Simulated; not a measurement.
# SnTl2Cl6, r2SCAN: a self-consistent calculation at fixed positions

Program: an electronic-structure code (development build), plane waves with its own PAW datasets. The cell is a crystal's, with a point defect. It was generated, and needn't be a real material.

## Input

Lengths are in Å, energies in eV and positions fractional. Keys for the starting density, mixing and convergence are left out.

```yaml
crystal:
  lattice:
    - [0.031805, 4.89807, 4.717564]
    - [4.968858, -0.065854, 4.815222]
    - [4.854666, 4.881536, 0.048338]
  atoms:
    - { symbol: Sn, position: [0.993961, 0.013311, 0.005261] }
    - { symbol: Tl, position: [0.260822, 0.252175, 0.240043] }
    - { symbol: Cl, position: [0.760929, 0.749519, 0.731718] }
    - { symbol: Cl, position: [0.756072, 0.247306, 0.249427] }
    - { symbol: Cl, position: [0.233881, 0.750189, 0.24603] }
    - { symbol: Cl, position: [0.205985, 0.773741, 0.780296] }
    - { symbol: Cl, position: [0.757093, 0.245357, 0.791913] }
    - { symbol: Tl, position: [0.239565, 0.238869, 0.760956] }
    - { symbol: Cl, position: [0.756317, 0.752985, 0.23962] }
kpoints:
  mp_grid: { grid: [3, 3, 3], shift: [0.0, 0.5, 0.5] }
magnetization:
  spin_polarized: false
scf:
  occupations: { method: fermi_dirac }
  lower_state_search: "off"
hamiltonian:
  pseudopotentials: { kind: paw }
  xc: r2scan
total_charge: -1
basis:
  ecutwfc: 500
```

## Result

- Free energy: -35454.5004 eV per cell, -3939.3889 eV per atom (its zero depends on the PAW datasets)
- Energy extrapolated to zero smearing: -35454.4554 eV per cell
- Valence electrons: 83
- k-points at the start of the run: 14
- Spin: not polarised

Electrons near each atom are the smooth valence density's integral over a sphere (radii in Å: Sn 1.40, Tl 1.40, Cl 1.28). The spheres may overlap, only waves up to 11 Å⁻¹ are summed, and the values aren't ionic charges.

| Atom | Electrons |
|---|---|
| Sn 1 | 13.08 |
| Tl 2 | 11.14 |
| Cl 3 | 6.22 |
| Cl 4 | 6.30 |
| Cl 5 | 6.29 |
| Cl 6 | 6.34 |
| Cl 7 | 6.38 |
| Tl 8 | 11.50 |
| Cl 9 | 6.31 |

Long-wave Fourier components of the smooth valence density, as its integral over the cell times exp(-iG·r), in electrons:

| h k l | d, Å | Re | Im |
|---|---|---|---|
| 0 1 0 | 5.709 | 13.4 | -9.94 |
| 1 1 1 | 5.609 | 15.2 | -1.32 |
| 1 0 0 | 5.556 | 14.7 | -8.25 |
| 0 0 1 | 5.533 | 15.3 | -0.50 |
| 1 0 1 | 4.922 | 10.9 | 1.20 |
| 0 1 1 | 4.894 | 10.8 | -1.55 |
| 1 1 0 | 4.740 | 1.87 | 0.57 |
| 1 -1 0 | 3.499 | 17.0 | -1.37 |
| 1 2 1 | 3.457 | 8.85 | -2.17 |
| 1 1 2 | 3.442 | 17.0 | 2.93 |
| 0 1 -1 | 3.431 | 9.19 | -3.22 |
| 2 1 1 | 3.398 | 9.17 | -1.08 |
| 1 0 -1 | 3.355 | 9.16 | -2.28 |
| 1 -1 1 | 2.986 | 7.98 | 1.07 |

This state isn't known to be the ground state.
